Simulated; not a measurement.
# ZrP, a composed functional: a self-consistent calculation at fixed positions

Program: an electronic-structure code (development build), plane waves with its own PAW datasets. The cell is disordered. It was generated, and needn't be a real material.

## Input

Lengths are in Å, energies in eV and positions fractional. Keys for the starting density, mixing and convergence are left out.

```yaml
crystal:
  lattice:
    - [3.994919, -0.455794, -0.662942]
    - [-0.06909, 3.345135, -0.763904]
    - [-0.517705, -0.224172, 3.015683]
  atoms:
    - { symbol: Zr, position: [0.017614, 0.001807, 0.916831] }
    - { symbol: P, position: [0.529167, 0.580404, 0.064216] }
kpoints:
  mp_grid: { grid: [5, 6, 7], shift: [0.5, 0.0, 0.0] }
magnetization:
  spin_polarized: false
scf:
  occupations: { method: cold, width: 0.2675 }
  lower_state_search: "off"
hamiltonian:
  pseudopotentials: { kind: paw }
  xc: { exchange: r2scan, correlation: pbesol }
basis:
  ecutwfc: 500
```

## Result

- Free energy: -4965.2328 eV per cell, -2482.6164 eV per atom (its zero depends on the PAW datasets)
- Energy extrapolated to zero smearing: -4965.2297 eV per cell
- Valence electrons: 17
- k-points at the start of the run: 106
- Spin: not polarised

Electrons near each atom are the smooth valence density's integral over a sphere (radii in Å: Zr 1.40, P 1.39). The spheres may overlap, only waves up to 11 Å⁻¹ are summed, and the values aren't ionic charges.

| Atom | Electrons |
|---|---|
| Zr 1 | 10.13 |
| P 2 | 4.78 |

Long-wave Fourier components of the smooth valence density, as its integral over the cell times exp(-iG·r), in electrons:

| h k l | d, Å | Re | Im |
|---|---|---|---|
| 1 0 0 | 3.785 | 4.71 | -0.32 |
| 0 1 0 | 3.220 | 4.55 | 0.99 |
| 0 0 1 | 2.742 | 5.98 | 2.06 |
| 1 -1 0 | 2.741 | 6.68 | -0.06 |
| 1 0 -1 | 2.738 | 2.75 | -3.49 |
| 0 1 -1 | 2.551 | 2.90 | -2.30 |
| 1 1 -1 | 2.312 | 3.94 | -2.62 |
| 1 1 0 | 2.240 | 4.31 | -0.83 |
| 1 -1 1 | 1.962 | 3.03 | 1.22 |
| 1 0 1 | 1.917 | 2.53 | 1.15 |
| 1 -1 -1 | 1.916 | 2.51 | -1.54 |
| 2 0 -1 | 1.913 | 2.20 | -1.90 |
| 2 0 0 | 1.893 | 2.82 | -0.63 |
| 0 1 1 | 1.810 | 2.21 | 1.24 |

This state isn't known to be the ground state.
